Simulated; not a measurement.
# Ag2La2, a composed functional: a self-consistent calculation at fixed positions

Program: an electronic-structure code (development build), plane waves with its own PAW datasets. The cell is strained, with displaced atoms. It was generated, and needn't be a real material.

## Input

Lengths are in Å, energies in eV and positions fractional. Keys for the starting density, mixing and convergence are left out.

```yaml
crystal:
  lattice:
    - [7.264783, -0.006562, -0.091029]
    - [-0.003281, 3.651935, -0.021735]
    - [-0.045515, -0.021735, 3.68823]
  atoms:
    - { symbol: Ag, position: [0.003691, 0.930738, 0.030678] }
    - { symbol: Ag, position: [0.49945, 0.980546, 0.050098] }
    - { symbol: La, position: [0.256064, 0.564316, 0.586795] }
    - { symbol: La, position: [0.724209, 0.530016, 0.522586] }
kpoints:
  mp_grid: { grid: [3, 5, 5], shift: [0.0, 0.0, 0.5] }
magnetization:
  spin_polarized: false
scf:
  occupations: { method: fermi_dirac }
  lower_state_search: "off"
hamiltonian:
  pseudopotentials: { kind: paw }
  xc: { exchange: { rpbe: 0.25, pbe: 0.75 }, correlation: vwn5 }
basis:
  ecutwfc: 420
```

## Result

- Free energy: -27928.3871 eV per cell, -6982.0968 eV per atom (its zero depends on the PAW datasets)
- Energy extrapolated to zero smearing: -27928.3184 eV per cell
- Valence electrons: 60
- k-points at the start of the run: 38
- Spin: not polarised

Electrons near each atom are the smooth valence density's integral over a sphere (radii in Å: Ag 1.40, La 1.40). The spheres may overlap, only waves up to 11 Å⁻¹ are summed, and the values aren't ionic charges.

| Atom | Electrons |
|---|---|
| Ag 1 | 18.23 |
| Ag 2 | 18.34 |
| La 3 | 8.39 |
| La 4 | 8.36 |

Long-wave Fourier components of the smooth valence density, as its integral over the cell times exp(-iG·r), in electrons:

| h k l | d, Å | Re | Im |
|---|---|---|---|
| 1 0 0 | 7.263 | -1.81 | -0.59 |
| 0 0 1 | 3.687 | 17.8 | -3.63 |
| 0 1 0 | 3.652 | 17.0 | 11.0 |
| 2 0 0 | 3.631 | 18.2 | -1.87 |
| 1 0 -1 | 3.321 | -0.35 | -2.32 |
| 1 -1 0 | 3.265 | -1.35 | -4.38 |
| 1 1 0 | 3.260 | 0.82 | 3.26 |
| 1 0 1 | 3.255 | 2.96 | 0.48 |
| 2 0 -1 | 2.620 | 27.4 | 8.00 |
| 0 1 -1 | 2.610 | 25.4 | 11.7 |
| 0 1 1 | 2.579 | 26.3 | -2.82 |
| 2 -1 0 | 2.578 | 26.3 | -4.05 |
| 2 1 0 | 2.572 | 26.9 | 4.69 |
| 2 0 1 | 2.556 | 26.5 | -7.15 |

This state isn't known to be the ground state.
